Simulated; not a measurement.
# LaB6, PBE: a self-consistent calculation at fixed positions

Program: an electronic-structure code (development build), plane waves with its own PAW datasets. The cell is strained, with displaced atoms. It was generated, and needn't be a real material.

## Input

Lengths are in Å, energies in eV and positions fractional. Keys for the starting density, mixing and convergence are left out.

```yaml
crystal:
  lattice:
    - [4.327887, -0.070906, -0.031583]
    - [-0.070906, 4.274896, 0.026396]
    - [-0.031583, 0.026396, 4.080648]
  atoms:
    - { symbol: La, position: [0.9961, 0.010271, 0.998658] }
    - { symbol: B, position: [0.193678, 0.507579, 0.502589] }
    - { symbol: B, position: [0.499376, 0.201162, 0.501877] }
    - { symbol: B, position: [0.811184, 0.501492, 0.491325] }
    - { symbol: B, position: [0.500485, 0.798457, 0.498536] }
    - { symbol: B, position: [0.502895, 0.495489, 0.192735] }
    - { symbol: B, position: [0.500215, 0.503371, 0.803681] }
kpoints:
  mp_grid: { grid: [4, 4, 5], shift: [0.5, 0.0, 0.5] }
magnetization:
  spin_polarized: false
scf:
  occupations: { method: gaussian, width: 0.2652 }
  lower_state_search: "off"
hamiltonian:
  pseudopotentials: { kind: paw }
  xc: pbe
basis:
  ecutwfc: 420
```

## Result

- Free energy: -7189.0429 eV per cell, -1027.0061 eV per atom (its zero depends on the PAW datasets)
- Energy extrapolated to zero smearing: -7189.0206 eV per cell
- Valence electrons: 29
- k-points at the start of the run: 40
- Spin: not polarised

Electrons near each atom are the smooth valence density's integral over a sphere (radii in Å: La 1.40, B 1.15). The spheres may overlap, only waves up to 11 Å⁻¹ are summed, and the values aren't ionic charges.

| Atom | Electrons |
|---|---|
| La 1 | 8.17 |
| B 2 | 3.37 |
| B 3 | 3.35 |
| B 4 | 3.35 |
| B 5 | 3.38 |
| B 6 | 3.53 |
| B 7 | 3.54 |

Long-wave Fourier components of the smooth valence density, as its integral over the cell times exp(-iG·r), in electrons:

| h k l | d, Å | Re | Im |
|---|---|---|---|
| 1 0 0 | 4.326 | -0.47 | 0.18 |
| 0 1 0 | 4.273 | -0.73 | -0.31 |
| 0 0 1 | 4.080 | -0.54 | 0.00 |
| 1 -1 0 | 3.091 | 5.14 | 0.33 |
| 1 1 0 | 2.991 | 4.92 | -0.13 |
| 1 0 -1 | 2.990 | 4.61 | 0.14 |
| 0 1 1 | 2.969 | 4.76 | -0.27 |
| 1 0 1 | 2.946 | 4.70 | 0.12 |
| 0 1 -1 | 2.933 | 4.71 | -0.41 |
| 1 -1 -1 | 2.487 | 5.05 | 0.19 |
| 1 -1 1 | 2.441 | 4.57 | 0.27 |
| 1 1 -1 | 2.414 | 4.54 | -0.18 |
| 1 1 1 | 2.411 | 4.42 | -0.09 |
| 2 0 0 | 2.163 | 3.71 | 0.10 |

This state isn't known to be the ground state.
